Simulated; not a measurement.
# Se6Cr2K2, r2SCAN: a self-consistent calculation at fixed positions

Program: an electronic-structure code (development build), plane waves with its own PAW datasets. The cell is a known structure type with other elements put in, then strained and with its atoms displaced. It was generated, and needn't be a real material.

## Input

Lengths are in Å, energies in eV and positions fractional. Keys for the starting density, mixing and convergence are left out.

```yaml
crystal:
  lattice:
    - [-3.539256, 3.559427, 4.707767]
    - [3.541608, -3.541902, 4.69632]
    - [3.539874, 3.542519, -4.694545]
  atoms:
    - { symbol: Se, position: [0.735379, 0.240566, 0.486525] }
    - { symbol: Se, position: [0.264723, 0.767834, 0.512636] }
    - { symbol: Cr, position: [0.492414, 0.992014, 0.475502], spin: 3.0 }
    - { symbol: Cr, position: [0.982931, 0.504189, 0.493245], spin: 3.0 }
    - { symbol: K, position: [0.250552, 0.249854, 0.987435] }
    - { symbol: K, position: [0.736702, 0.741767, 0.97879] }
    - { symbol: Se, position: [0.728853, 0.234155, 0.964567] }
    - { symbol: Se, position: [0.241065, 0.257714, 0.503232] }
    - { symbol: Se, position: [0.263911, 0.769037, 0.025595] }
    - { symbol: Se, position: [0.763454, 0.729457, 0.498159] }
kpoints:
  mp_grid: { grid: [3, 3, 4], shift: [0.0, 0.5, 0.5] }
magnetization:
  spin_polarized: true
  magnetic_field: 69.56
scf:
  occupations: { method: fermi_dirac }
hamiltonian:
  pseudopotentials: { kind: paw }
  xc: r2scan
basis:
  ecutwfc: 500
```

## Result

- Free energy: -42724.0084 eV per cell, -4272.4008 eV per atom (its zero depends on the PAW datasets)
- Energy extrapolated to zero smearing: -42723.8694 eV per cell
- Valence electrons: 142
- k-points at the start of the run: 18
- Spin: collinear
- Total spin moment of the cell: about 3.4 μB

Electrons near each atom are the smooth valence density's integral over a sphere (radii in Å: Se 1.40, Cr 1.40, K 1.40). The spheres may overlap, only waves up to 11 Å⁻¹ are summed, and the values aren't ionic charges. The spin moments are the program's own, from other spheres that don't overlap.

| Atom | Electrons | Spin moment, μB |
|---|---|---|
| Se 1 | 15.13 | -0.23 |
| Se 2 | 15.05 | -0.25 |
| Cr 3 | 13.68 | 2.42 |
| Cr 4 | 13.45 | 2.58 |
| K 5 | 7.82 | 0.00 |
| K 6 | 7.82 | 0.00 |
| Se 7 | 14.98 | -0.25 |
| Se 8 | 14.95 | -0.26 |
| Se 9 | 15.09 | -0.19 |
| Se 10 | 15.10 | -0.19 |

Long-wave Fourier components of the smooth valence density, as its integral over the cell times exp(-iG·r), in electrons:

| h k l | d, Å | Re | Im |
|---|---|---|---|
| 1 0 0 | 5.678 | -4.44 | 0.59 |
| 0 1 0 | 5.658 | 2.64 | 0.72 |
| 0 1 -1 | 5.657 | -0.32 | 0.62 |
| 1 0 -1 | 5.656 | -0.12 | -2.04 |
| 0 0 1 | 5.015 | -37.4 | 0.05 |
| 1 -1 0 | 5.014 | -37.3 | -4.46 |
| 1 1 -1 | 4.702 | 36.7 | 1.46 |
| 1 -1 1 | 3.551 | 8.24 | 5.39 |
| 1 -1 -1 | 3.541 | 8.46 | -0.02 |
| 1 1 0 | 3.435 | -8.57 | -3.53 |
| 2 0 -1 | 3.434 | -7.99 | -1.87 |
| 0 2 -1 | 3.426 | -8.16 | 4.02 |
| 1 1 -2 | 3.425 | -7.75 | 1.09 |
| 1 0 1 | 3.011 | -4.75 | 0.03 |

This state isn't known to be the ground state.
